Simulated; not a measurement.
# TiZnSr2N6, PBE +U: a self-consistent calculation at fixed positions

Program: an electronic-structure code (development build), plane waves with its own PAW datasets. The cell is a known structure type with other elements put in, at an estimated volume. It was generated, and needn't be a real material.

## Input

Lengths are in Å, energies in eV and positions fractional. Keys for the starting density, mixing and convergence are left out.

```yaml
crystal:
  lattice:
    - [0.0, 3.95560466, 3.95560466]
    - [3.95560466, 0.0, 3.95560466]
    - [3.95560466, 3.95560466, 0.0]
  atoms:
    - { symbol: Ti, position: [0.0, 0.0, 0.0], spin: 1.0 }
    - { symbol: Zn, position: [0.5, 0.5, 0.5], spin: 0.0 }
    - { symbol: Sr, position: [0.25, 0.25, 0.25], spin: 0.0 }
    - { symbol: Sr, position: [0.75, 0.75, 0.75], spin: 0.0 }
    - { symbol: "N", position: [0.75, 0.25, 0.25], spin: 0.0 }
    - { symbol: "N", position: [0.25, 0.75, 0.25], spin: 0.0 }
    - { symbol: "N", position: [0.25, 0.75, 0.75], spin: 0.0 }
    - { symbol: "N", position: [0.75, 0.25, 0.75], spin: 0.0 }
    - { symbol: "N", position: [0.25, 0.25, 0.75], spin: 0.0 }
    - { symbol: "N", position: [0.75, 0.75, 0.25], spin: 0.0 }
kpoints:
  mp_grid: { grid: [4, 4, 4], shift: [0.0, 0.0, 0.0] }
magnetization:
  spin_polarized: true
scf:
  occupations: { method: fermi_dirac, width: 0.0144 }
hamiltonian:
  pseudopotentials: { kind: paw }
  xc: pbe
  hubbard:
    projectors: all-electron-ortho-atomic
    sites: [{ species: Ti, l: d, u_eff: 2.0 }]
basis:
  ecutwfc: 420
```

## Result

- Free energy: -15205.6537 eV per cell, -1520.5654 eV per atom (its zero depends on the PAW datasets)
- Energy extrapolated to zero smearing: -15205.6521 eV per cell
- Valence electrons: 74
- k-points at the start of the run: 8
- Spin: collinear, with every site's spin moment under 0.01 μB

Electrons near each atom are the smooth valence density's integral over a sphere (radii in Å: Ti 1.40, Zn 1.40, Sr 1.40, N 1.02). The spheres may overlap, only waves up to 11 Å⁻¹ are summed, and the values aren't ionic charges.

| Atom | Electrons |
|---|---|
| Ti 1 | 12.13 |
| Zn 2 | 12.49 |
| Sr 3 | 8.11 |
| Sr 4 | 8.11 |
| N 5 | 4.65 |
| N 6 | 4.65 |
| N 7 | 4.65 |
| N 8 | 4.65 |
| N 9 | 4.65 |
| N 10 | 4.65 |

Eigenvalues of the Hubbard occupation matrices (spin up; spin down):

- Ti 1 3d: 0.21 0.21 0.21 0.34 0.34; 0.21 0.21 0.21 0.34 0.34

Long-wave Fourier components of the smooth valence density, as its integral over the cell times exp(-iG·r), in electrons:

| h k l | d, Å | Re | Im |
|---|---|---|---|
| 0 1 0 | 4.567 | -0.63 | 0.00 |
| 1 0 0 | 4.567 | -0.63 | 0.00 |
| 1 1 1 | 4.567 | -0.63 | 0.00 |
| 0 0 1 | 4.567 | -0.63 | 0.00 |
| 1 1 0 | 3.956 | 13.9 | 0.00 |
| 0 1 1 | 3.956 | 13.9 | 0.00 |
| 1 0 1 | 3.956 | 13.9 | 0.00 |
| 0 1 -1 | 2.797 | 17.0 | 0.00 |
| 1 0 -1 | 2.797 | 17.0 | 0.00 |
| 1 -1 0 | 2.797 | 17.0 | 0.00 |
| 1 1 2 | 2.797 | 17.0 | 0.00 |
| 1 2 1 | 2.797 | 17.0 | 0.00 |
| 2 1 1 | 2.797 | 17.0 | 0.00 |
| 0 2 1 | 2.385 | -1.42 | 0.00 |

This state isn't known to be the ground state.
